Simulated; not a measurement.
# Cs2Se6Y2Br2, r2SCAN: a self-consistent calculation at fixed positions

Program: an electronic-structure code (development build), plane waves with its own PAW datasets. The cell is a known structure type with other elements put in, then strained and with its atoms displaced. It was generated, and needn't be a real material.

## Input

Lengths are in Å, energies in eV and positions fractional. Keys for the starting density, mixing and convergence are left out.

```yaml
crystal:
  lattice:
    - [4.299474, -0.022488, 0.011137]
    - [2.19268, -7.968568, -0.034496]
    - [-0.029392, -0.055373, -11.26239]
  atoms:
    - { symbol: Cs, position: [0.751612, 0.485848, 0.746261] }
    - { symbol: Cs, position: [0.335928, 0.443469, 0.234951] }
    - { symbol: Se, position: [0.438329, 0.229617, 0.921576] }
    - { symbol: Se, position: [0.567142, 0.799897, 0.459447] }
    - { symbol: Se, position: [0.675223, 0.733803, 0.061732] }
    - { symbol: Se, position: [0.380037, 0.192067, 0.592737] }
    - { symbol: "Y", position: [0.021438, 0.98196, 0.997188] }
    - { symbol: "Y", position: [0.055094, 0.986506, 0.508827] }
    - { symbol: Se, position: [0.040222, 0.921125, 0.747181] }
    - { symbol: Se, position: [0.99295, 0.138106, 0.217905] }
    - { symbol: Br, position: [0.488546, 0.101721, 0.75237] }
    - { symbol: Br, position: [0.509109, 0.930698, 0.26828] }
kpoints:
  mp_grid: { grid: [4, 3, 2], shift: [0.0, 0.5, 0.5] }
magnetization:
  spin_polarized: false
scf:
  occupations: { method: fermi_dirac, width: 0.014 }
  lower_state_search: "off"
hamiltonian:
  pseudopotentials: { kind: paw }
  xc: r2scan
basis:
  ecutwfc: 500
```

## Result

- Free energy: -57549.3607 eV per cell, -4795.7801 eV per atom (its zero depends on the PAW datasets)
- Energy extrapolated to zero smearing: -57549.3607 eV per cell
- Valence electrons: 150
- k-points at the start of the run: 12
- Spin: not polarised

Electrons near each atom are the smooth valence density's integral over a sphere (radii in Å: Cs 1.40, Se 1.40, Y 1.40, Br 1.40). The spheres may overlap, only waves up to 11 Å⁻¹ are summed, and the values aren't ionic charges.

| Atom | Electrons |
|---|---|
| Cs 1 | 6.68 |
| Cs 2 | 6.71 |
| Se 3 | 15.29 |
| Se 4 | 15.30 |
| Se 5 | 15.02 |
| Se 6 | 15.72 |
| Y 7 | 8.71 |
| Y 8 | 9.05 |
| Se 9 | 15.23 |
| Se 10 | 15.11 |
| Br 11 | 7.08 |
| Br 12 | 6.20 |

Long-wave Fourier components of the smooth valence density, as its integral over the cell times exp(-iG·r), in electrons:

| h k l | d, Å | Re | Im |
|---|---|---|---|
| 0 0 1 | 11.262 | 2.99 | 7.14 |
| 0 1 0 | 7.957 | 48.4 | -6.21 |
| 0 1 1 | 6.529 | 1.50 | 2.45 |
| 0 1 -1 | 6.468 | -17.2 | -10.4 |
| 0 0 2 | 5.631 | 2.54 | -11.3 |
| 0 1 2 | 4.618 | 1.14 | 14.1 |
| 0 1 -2 | 4.575 | 4.67 | 18.3 |
| 1 1 0 | 4.162 | -8.68 | -7.60 |
| 1 0 0 | 4.139 | -10.9 | -2.12 |
| 0 2 0 | 3.978 | -14.7 | -2.91 |
| 1 1 -1 | 3.907 | 24.3 | 6.90 |
| 1 1 1 | 3.901 | -15.4 | 9.50 |
| 1 0 -1 | 3.895 | -2.39 | 12.3 |
| 1 0 1 | 3.876 | 14.6 | 6.90 |

This state isn't known to be the ground state.
